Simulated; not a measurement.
# ReGe4P8, PBE: a self-consistent calculation at fixed positions

Program: an electronic-structure code (development build), plane waves with its own PAW datasets. The cell is a crystal's, with a point defect. It was generated, and needn't be a real material.

## Input

Lengths are in Å, energies in eV and positions fractional. Keys for the starting density, mixing and convergence are left out.

```yaml
crystal:
  lattice:
    - [4.078546, 6.421065, -0.001973]
    - [4.074796, -6.418664, -0.000329]
    - [5.980964, 0.002364, -4.631486]
  atoms:
    - { symbol: Re, position: [0.998486, 0.014531, 0.988426] }
    - { symbol: Ge, position: [0.323633, 0.694238, 0.994662] }
    - { symbol: P, position: [0.858902, 0.705207, 0.544293] }
    - { symbol: P, position: [0.32129, 0.138235, 0.461013] }
    - { symbol: Ge, position: [0.617714, 0.200474, 0.33628] }
    - { symbol: Ge, position: [0.813832, 0.374876, 0.673179] }
    - { symbol: P, position: [0.798343, 0.307928, 0.965239] }
    - { symbol: Ge, position: [0.046166, 0.074359, 0.436621] }
    - { symbol: P, position: [0.676668, 0.859823, 0.86868] }
    - { symbol: P, position: [0.417814, 0.061985, 0.873657] }
    - { symbol: P, position: [0.883562, 0.526607, 0.186647] }
    - { symbol: P, position: [0.500109, 0.898768, 0.608466] }
    - { symbol: P, position: [0.183565, 0.517089, 0.327788] }
kpoints:
  mp_grid: { grid: [4, 4, 4], shift: [0.5, 0.5, 0.0] }
magnetization:
  spin_polarized: false
scf:
  occupations: { method: methfessel_paxton, width: 0.0229 }
  lower_state_search: "off"
hamiltonian:
  pseudopotentials: { kind: paw }
  xc: pbe
basis:
  ecutwfc: 420
```

## Result

- Free energy: -34053.7783 eV per cell, -2619.5214 eV per atom (its zero depends on the PAW datasets)
- Energy extrapolated to zero smearing: -34053.7783 eV per cell
- Valence electrons: 111
- k-points at the start of the run: 32
- Spin: not polarised

Electrons near each atom are the smooth valence density's integral over a sphere (radii in Å: Re 1.40, Ge 1.40, P 1.39). The spheres may overlap, only waves up to 11 Å⁻¹ are summed, and the values aren't ionic charges.

| Atom | Electrons |
|---|---|
| Re 1 | 12.99 |
| Ge 2 | 15.25 |
| P 3 | 4.90 |
| P 4 | 5.69 |
| Ge 5 | 15.83 |
| Ge 6 | 14.33 |
| P 7 | 5.08 |
| Ge 8 | 13.69 |
| P 9 | 5.17 |
| P 10 | 4.99 |
| P 11 | 5.77 |
| P 12 | 6.09 |
| P 13 | 6.02 |

Long-wave Fourier components of the smooth valence density, as its integral over the cell times exp(-iG·r), in electrons:

| h k l | d, Å | Re | Im |
|---|---|---|---|
| 1 -1 0 | 6.420 | -14.6 | -2.28 |
| 1 0 1 | 6.402 | -9.61 | -10.3 |
| 0 1 1 | 6.398 | -7.99 | 18.8 |
| 1 0 0 | 4.652 | 11.0 | 8.18 |
| 0 1 0 | 4.651 | 14.3 | -12.9 |
| 0 0 1 | 4.630 | -0.70 | -1.26 |
| 1 1 1 | 3.770 | 29.6 | -2.03 |
| 1 -1 1 | 3.756 | -3.41 | 9.12 |
| 1 -1 -1 | 3.755 | 0.12 | 16.9 |
| 2 -1 1 | 3.704 | 6.80 | -2.79 |
| 1 -2 -1 | 3.702 | 11.0 | 3.56 |
| 1 1 2 | 3.691 | 6.22 | -0.80 |
| 2 0 1 | 3.251 | -20.6 | 6.65 |
| 0 2 1 | 3.250 | -19.8 | 2.81 |

This state isn't known to be the ground state.
